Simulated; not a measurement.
# Cu4F16Na8, a composed functional +U: a self-consistent calculation at fixed positions

Program: an electronic-structure code (development build), plane waves with its own PAW datasets. The cell is a slab in vacuum. It was generated, and needn't be a real material.

## Input

Lengths are in Å, energies in eV and positions fractional. Keys for the starting density, mixing and convergence are left out.

```yaml
crystal:
  lattice:
    - [5.528151, 0.0, 0.0]
    - [-0.149119, 3.214443, 0.0]
    - [0.0, 0.0, 28.833264]
  atoms:
    - { symbol: Cu, position: [0.997082, 0.992142, 0.042767], spin: -1.0 }
    - { symbol: Cu, position: [0.987677, 0.000662, 0.357146], spin: -1.0 }
    - { symbol: Cu, position: [0.486842, 0.000533, 0.193766], spin: 1.0 }
    - { symbol: Cu, position: [0.502422, 0.003233, 0.522023], spin: -1.0 }
    - { symbol: F, position: [0.258328, 0.493782, 0.183577] }
    - { symbol: F, position: [0.287905, 0.583283, 0.498512] }
    - { symbol: F, position: [0.236283, 0.45336, 0.019215] }
    - { symbol: F, position: [0.222913, 0.433641, 0.335792] }
    - { symbol: F, position: [0.712693, 0.436014, 0.216071] }
    - { symbol: F, position: [0.692694, 0.389911, 0.532925] }
    - { symbol: F, position: [0.81825, 0.550789, 0.058561] }
    - { symbol: F, position: [0.778253, 0.576338, 0.369314] }
    - { symbol: Na, position: [0.425422, 0.494333, 0.090184] }
    - { symbol: Na, position: [0.430867, 0.468394, 0.413504] }
    - { symbol: Na, position: [0.0806, 0.503643, 0.259145] }
    - { symbol: Na, position: [0.042411, 0.447402, 0.576126] }
    - { symbol: Na, position: [0.580648, 0.462449, 0.296236] }
    - { symbol: Na, position: [0.570119, 0.41207, 0.616817] }
    - { symbol: Na, position: [0.901799, 0.516912, 0.139756] }
    - { symbol: Na, position: [0.937228, 0.508933, 0.458261] }
    - { symbol: F, position: [0.133144, 0.058193, 0.095542] }
    - { symbol: F, position: [0.113099, 0.891872, 0.421525] }
    - { symbol: F, position: [0.392255, 0.031067, 0.252106] }
    - { symbol: F, position: [0.35107, 0.949785, 0.57206] }
    - { symbol: F, position: [0.880657, 0.918268, 0.297417] }
    - { symbol: F, position: [0.848603, 0.95185, 0.614428] }
    - { symbol: F, position: [0.629633, 0.034919, 0.136261] }
    - { symbol: F, position: [0.605116, 0.983556, 0.456288] }
kpoints:
  mp_grid: { grid: [3, 6, 1], shift: [0.0, 0.5, 0.0] }
magnetization:
  spin_polarized: true
scf:
  occupations: { method: gaussian, width: 0.2421 }
hamiltonian:
  pseudopotentials: { kind: paw }
  xc: { exchange: r2scan, correlation: pbesol }
  hubbard: { projectors: atomic, sites: [{ species: Cu, l: d, u_eff: 1.8 }] }
basis:
  ecutwfc: 500
```

## Result

- Free energy: -51465.8286 eV per cell, -1838.0653 eV per atom (its zero depends on the PAW datasets)
- Energy extrapolated to zero smearing: -51465.8274 eV per cell
- Valence electrons: 260
- k-points at the start of the run: 9
- Spin: collinear

Electrons near each atom are the smooth valence density's integral over a sphere (radii in Å: Cu 1.40, F 0.96, Na 1.40). The spheres may overlap, only waves up to 11 Å⁻¹ are summed, and the values aren't ionic charges. The spin moments are the program's own, from other spheres that don't overlap.

| Atom | Electrons | Spin moment, μB |
|---|---|---|
| Cu 1 | 19.46 | -0.72 |
| Cu 2 | 19.23 | -0.77 |
| Cu 3 | 19.37 | 0.77 |
| Cu 4 | 20.65 | -0.74 |
| F 5 | 6.77 | 0.04 |
| F 6 | 6.78 | -0.05 |
| F 7 | 6.71 | -0.06 |
| F 8 | 6.76 | -0.04 |
| F 9 | 6.77 | 0.05 |
| F 10 | 6.93 | -0.05 |
| F 11 | 6.83 | -0.05 |
| F 12 | 6.81 | -0.06 |
| Na 13 | 8.44 | 0.00 |
| Na 14 | 8.39 | 0.00 |
| Na 15 | 8.47 | 0.00 |
| Na 16 | 8.40 | 0.00 |
| Na 17 | 8.49 | 0.00 |
| Na 18 | 8.37 | 0.00 |
| Na 19 | 8.46 | 0.00 |
| Na 20 | 8.69 | 0.00 |
| F 21 | 6.87 | -0.07 |
| F 22 | 6.80 | -0.04 |
| F 23 | 6.84 | 0.06 |
| F 24 | 6.90 | -0.05 |
| F 25 | 6.82 | -0.06 |
| F 26 | 6.76 | 0.00 |
| F 27 | 6.81 | 0.04 |
| F 28 | 6.78 | -0.05 |

Long-wave Fourier components of the smooth valence density, as the integral over the cell of the density times exp(-iG·r), in electrons:

| h k l | d, Å | Re | Im |
|---|---|---|---|
| 0 0 1 | 28.833 | -47.1 | -108 |
| 0 0 2 | 14.417 | 33.7 | -39.2 |
| 0 0 3 | 9.611 | -11.9 | -3.00 |
| 0 0 4 | 7.208 | -1.25 | -38.3 |
| 0 0 5 | 5.767 | 13.0 | -2.56 |
| 1 0 0 | 5.522 | -0.81 | 1.53 |
| 1 0 1 | 5.424 | 17.0 | -12.9 |
| 1 0 -1 | 5.424 | 22.6 | -2.48 |
| 1 0 2 | 5.157 | 11.5 | 18.7 |
| 1 0 -2 | 5.157 | 4.86 | -29.5 |
| 0 0 6 | 4.806 | -0.04 | -30.9 |
| 1 0 3 | 4.788 | 55.6 | -33.8 |
| 1 0 -3 | 4.788 | 59.8 | 38.0 |
| 1 0 4 | 4.384 | -23.3 | -44.7 |

This state isn't known to be the ground state.
